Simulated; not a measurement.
# KH, ωPBEh: a self-consistent calculation at fixed positions

Program: an electronic-structure code (development build), plane waves with its own PAW datasets. The cell is strained, with displaced atoms. It was generated, and needn't be a real material.

## Input

Lengths are in Å, energies in eV and positions fractional. Keys for the starting density, mixing and convergence are left out.

```yaml
crystal:
  lattice:
    - [0.113982, 2.801201, 2.703347]
    - [2.85421, 0.068832, 2.748497]
    - [2.86666, 2.858801, 0.056382]
  atoms:
    - { symbol: K, position: [0.03107, 0.978041, 0.989378] }
    - { symbol: H, position: [0.471907, 0.468601, 0.521059] }
kpoints:
  mp_grid: { grid: [4, 3, 3], shift: [0, 0, 0] }
magnetization:
  spin_polarized: false
scf:
  occupations: { method: cold, width: 0.1735 }
hamiltonian:
  pseudopotentials: { kind: paw }
  xc: wpbeh
basis:
  ecutwfc: 420
```

## Result

The hybrid ran on the mesh above. Its free energy and density were then corrected to a 6×6×6 mesh, by adding the change that a PBE run showed between the two meshes.

- Free energy: -1555.7869 eV per cell, -777.8935 eV per atom (its zero depends on the PAW datasets)
- Valence electrons: 10
- k-points at the start of the run: 19
- Spin: not polarised

Electrons near each atom are the smooth valence density's integral over a sphere (radii in Å: K 1.40, H 0.66). The spheres may overlap, only waves up to 11 Å⁻¹ are summed, and the values aren't ionic charges.

| Atom | Electrons |
|---|---|
| K 1 | 7.85 |
| H 2 | 0.62 |

Long-wave Fourier components of the smooth valence density, as its integral over the cell times exp(-iG·r), in electrons:

| h k l | d, Å | Re | Im |
|---|---|---|---|
| 1 1 1 | 3.283 | 4.55 | -0.16 |
| 0 0 1 | 3.193 | 4.43 | 0.47 |
| 0 1 0 | 3.179 | 4.39 | 0.56 |
| 1 0 0 | 3.109 | 4.26 | -1.16 |
| 0 1 1 | 2.800 | 5.46 | 1.02 |
| 1 0 1 | 2.793 | 5.51 | -0.57 |
| 1 1 0 | 2.696 | 5.29 | 0.02 |
| 1 1 2 | 2.024 | 3.46 | 0.28 |
| 1 2 1 | 1.979 | 3.25 | 0.61 |
| 2 1 1 | 1.943 | 3.12 | -0.34 |
| 0 1 -1 | 1.937 | 3.15 | 0.34 |
| 1 -1 0 | 1.934 | 3.02 | -0.91 |
| 1 0 -1 | 1.907 | 2.97 | -0.56 |
| 1 2 2 | 1.722 | 1.76 | 0.36 |

This state isn't known to be the ground state.
